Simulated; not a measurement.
# Ni2Na4O4, PBE: a self-consistent calculation at fixed positions

Program: an electronic-structure code (development build), plane waves with its own PAW datasets. The cell is strained, with displaced atoms. It was generated, and needn't be a real material.

## Input

Lengths are in Å, energies in eV and positions fractional. Keys for the starting density, mixing and convergence are left out.

```yaml
crystal:
  lattice:
    - [2.812784, -0.00478, -0.015043]
    - [1.414986, -5.142402, 0.01753]
    - [0.044168, 0.040913, -8.216266]
  atoms:
    - { symbol: Ni, position: [0.126548, 0.749896, 0.995287] }
    - { symbol: Ni, position: [0.871012, 0.238526, 0.502046] }
    - { symbol: Na, position: [0.361874, 0.223982, 0.148155] }
    - { symbol: Na, position: [0.60847, 0.782454, 0.654752] }
    - { symbol: Na, position: [0.138241, 0.702166, 0.329254] }
    - { symbol: Na, position: [0.834076, 0.288351, 0.830847] }
    - { symbol: O, position: [0.500473, 0.032408, 0.408349] }
    - { symbol: O, position: [0.558141, 0.955276, 0.901084] }
    - { symbol: O, position: [0.274303, 0.43925, 0.586538] }
    - { symbol: O, position: [0.720365, 0.555715, 0.09648] }
kpoints:
  mp_grid: { grid: [7, 4, 3], shift: [0.0, 0.5, 0.0] }
magnetization:
  spin_polarized: false
scf:
  occupations: { method: fermi_dirac }
  lower_state_search: "off"
hamiltonian:
  pseudopotentials: { kind: paw }
  xc: pbe
basis:
  ecutwfc: 420
```

## Result

- Free energy: -19896.5657 eV per cell, -1989.6566 eV per atom (its zero depends on the PAW datasets)
- Energy extrapolated to zero smearing: -19896.5551 eV per cell
- Valence electrons: 96
- k-points at the start of the run: 42
- Spin: not polarised

Electrons near each atom are the smooth valence density's integral over a sphere (radii in Å: Ni 1.38, Na 1.40, O 0.95). The spheres may overlap, only waves up to 11 Å⁻¹ are summed, and the values aren't ionic charges.

| Atom | Electrons |
|---|---|
| Ni 1 | 18.30 |
| Ni 2 | 18.45 |
| Na 3 | 8.51 |
| Na 4 | 8.54 |
| Na 5 | 8.48 |
| Na 6 | 8.48 |
| O 7 | 5.66 |
| O 8 | 5.67 |
| O 9 | 5.67 |
| O 10 | 5.66 |

Long-wave Fourier components of the smooth valence density, as its integral over the cell times exp(-iG·r), in electrons:

| h k l | d, Å | Re | Im |
|---|---|---|---|
| 0 0 1 | 8.216 | -0.01 | 0.81 |
| 0 1 0 | 5.140 | 0.25 | 0.13 |
| 0 1 -1 | 4.377 | -2.21 | 19.5 |
| 0 1 1 | 4.338 | -0.13 | 21.7 |
| 0 0 2 | 4.108 | 25.7 | -0.77 |
| 0 1 -2 | 3.224 | 3.54 | -11.8 |
| 0 1 2 | 3.193 | 0.21 | 10.2 |
| 0 0 3 | 2.739 | -1.14 | 1.06 |
| 1 1 0 | 2.715 | 6.81 | 2.21 |
| 1 0 0 | 2.711 | 6.62 | 1.43 |
| 1 1 1 | 2.584 | 9.62 | 10.7 |
| 1 0 1 | 2.584 | -12.0 | -11.5 |
| 1 1 -1 | 2.572 | -10.3 | 7.90 |
| 0 2 0 | 2.570 | -33.9 | -1.24 |

This state isn't known to be the ground state.
